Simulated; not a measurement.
# Re2S2F2, r2SCAN: a self-consistent calculation at fixed positions

Program: an electronic-structure code (development build), plane waves with its own PAW datasets. The cell is a known structure type with other elements put in, at an estimated volume. It was generated, and needn't be a real material.

## Input

Lengths are in Å, energies in eV and positions fractional. Keys for the starting density, mixing and convergence are left out.

```yaml
crystal:
  lattice:
    - [3.601403, 0.0, 0.0]
    - [0.0, 3.601403, 0.0]
    - [0.0, 0.0, 6.237843]
  atoms:
    - { symbol: Re, position: [0.25, 0.25, 0.23005] }
    - { symbol: Re, position: [0.75, 0.75, 0.76995] }
    - { symbol: S, position: [0.25, 0.25, 0.6504] }
    - { symbol: S, position: [0.75, 0.75, 0.3496] }
    - { symbol: F, position: [0.75, 0.25, 0.0] }
    - { symbol: F, position: [0.25, 0.75, 0.0] }
kpoints:
  mp_grid: { grid: [5, 5, 3], shift: [0.5, 0.5, 0.0] }
magnetization:
  spin_polarized: false
scf:
  occupations: { method: fermi_dirac }
  lower_state_search: "off"
hamiltonian:
  pseudopotentials: { kind: paw }
  xc: r2scan
basis:
  ecutwfc: 500
```

## Result

- Free energy: -25186.2510 eV per cell, -4197.7085 eV per atom (its zero depends on the PAW datasets)
- Energy extrapolated to zero smearing: -25186.1319 eV per cell
- Valence electrons: 56
- k-points at the start of the run: 12
- Spin: not polarised

Electrons near each atom are the smooth valence density's integral over a sphere (radii in Å: Re 1.40, S 1.32, F 0.96). The spheres may overlap, only waves up to 11 Å⁻¹ are summed, and the values aren't ionic charges.

| Atom | Electrons |
|---|---|
| Re 1 | 13.31 |
| Re 2 | 13.31 |
| S 3 | 5.36 |
| S 4 | 5.36 |
| F 5 | 6.75 |
| F 6 | 6.75 |

Long-wave Fourier components of the smooth valence density, as its integral over the cell times exp(-iG·r), in electrons:

| h k l | d, Å | Re | Im |
|---|---|---|---|
| 0 0 1 | 6.238 | 10.4 | 0.00 |
| 0 0 2 | 3.119 | -7.36 | 0.00 |
| 0 1 1 | 3.119 | -12.5 | 0.00 |
| 0 1 -1 | 3.119 | 12.5 | 0.00 |
| 1 0 1 | 3.119 | -12.5 | 0.00 |
| 1 0 -1 | 3.119 | 12.5 | 0.00 |
| 1 1 0 | 2.547 | -7.28 | 0.00 |
| 1 -1 0 | 2.547 | 7.28 | 0.00 |
| 0 1 2 | 2.358 | -5.69 | 0.00 |
| 0 1 -2 | 2.358 | 5.69 | 0.00 |
| 1 0 2 | 2.358 | -5.69 | 0.00 |
| 1 0 -2 | 2.358 | 5.69 | 0.00 |
| 1 1 1 | 2.358 | 9.56 | 0.00 |
| 1 1 -1 | 2.358 | 9.56 | 0.00 |

This state isn't known to be the ground state.
